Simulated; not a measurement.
# Tl2F6NaTm, revPBE +U: a self-consistent calculation at fixed positions

Program: an electronic-structure code (development build), plane waves with its own PAW datasets. The cell is a known structure type with other elements put in, at an estimated volume. It was generated, and needn't be a real material.

## Input

Lengths are in Å, energies in eV and positions fractional. Keys for the starting density, mixing and convergence are left out.

```yaml
crystal:
  lattice:
    - [0.0, 4.372699, 4.372699]
    - [4.372699, 0.0, 4.372699]
    - [4.372699, 4.372699, 0.0]
  atoms:
    - { symbol: Tl, position: [0.25, 0.25, 0.25] }
    - { symbol: Tl, position: [0.75, 0.75, 0.75] }
    - { symbol: F, position: [0.765, 0.235, 0.235] }
    - { symbol: F, position: [0.235, 0.765, 0.235] }
    - { symbol: F, position: [0.235, 0.765, 0.765] }
    - { symbol: F, position: [0.765, 0.235, 0.765] }
    - { symbol: F, position: [0.235, 0.235, 0.765] }
    - { symbol: F, position: [0.765, 0.765, 0.235] }
    - { symbol: Na, position: [0.5, 0.5, 0.5] }
    - { symbol: Tm, position: [0.0, 0.0, 0.0], spin: 2.0 }
kpoints:
  mp_grid: { grid: [4, 4, 4], shift: [0.0, 0.0, 0.0] }
magnetization:
  spin_polarized: true
scf:
  occupations: { method: fermi_dirac }
hamiltonian:
  pseudopotentials: { kind: paw }
  xc: revpbe
  hubbard:
    projectors: all-electron-ortho-atomic
    sites: [{ species: Tm, l: f, u_eff: 7.18 }]
    double_counting: amf
basis:
  ecutwfc: 420
```

## Result

- Free energy: -42192.9679 eV per cell, -4219.2968 eV per atom (its zero depends on the PAW datasets)
- Energy extrapolated to zero smearing: -42192.9679 eV per cell
- Valence electrons: 100
- k-points at the start of the run: 36 (the crystal's symmetry wasn't imposed)
- Spin: collinear, with every site's spin moment under 0.01 μB

Electrons near each atom are the smooth valence density's integral over a sphere (radii in Å: Tl 1.40, F 0.96, Na 1.40, Tm 1.40). The spheres may overlap, only waves up to 11 Å⁻¹ are summed, and the values aren't ionic charges.

| Atom | Electrons |
|---|---|
| Tl 1 | 11.12 |
| Tl 2 | 11.12 |
| F 3 | 6.76 |
| F 4 | 6.76 |
| F 5 | 6.76 |
| F 6 | 6.76 |
| F 7 | 6.76 |
| F 8 | 6.76 |
| Na 9 | 8.40 |
| Tm 10 | 21.43 |

Eigenvalues of the Hubbard occupation matrices (spin up; spin down):

- Tm 10 4f: 0.01 1.00 1.00 1.00 1.00 1.00 1.00; 0.01 1.00 1.00 1.00 1.00 1.00 1.00

Long-wave Fourier components of the smooth valence density, as its integral over the cell times exp(-iG·r), in electrons:

| h k l | d, Å | Re | Im |
|---|---|---|---|
| 0 0 1 | 5.049 | 15.2 | 0.00 |
| 0 1 0 | 5.049 | 15.2 | 0.00 |
| 1 0 0 | 5.049 | 15.2 | 0.00 |
| 1 1 1 | 5.049 | 15.2 | 0.00 |
| 0 1 1 | 4.373 | 20.4 | 0.00 |
| 1 0 1 | 4.373 | 20.4 | 0.00 |
| 1 1 0 | 4.373 | 20.4 | 0.00 |
| 0 1 -1 | 3.092 | 26.1 | 0.00 |
| 1 0 -1 | 3.092 | 26.1 | 0.00 |
| 1 1 2 | 3.092 | 26.1 | 0.00 |
| 1 2 1 | 3.092 | 26.1 | 0.00 |
| 1 -1 0 | 3.092 | 26.1 | 0.00 |
| 2 1 1 | 3.092 | 26.1 | 0.00 |
| 0 1 2 | 2.637 | 7.21 | 0.00 |

This state isn't known to be the ground state. An open f shell has many self-consistent states, and a run often ends in a higher one.
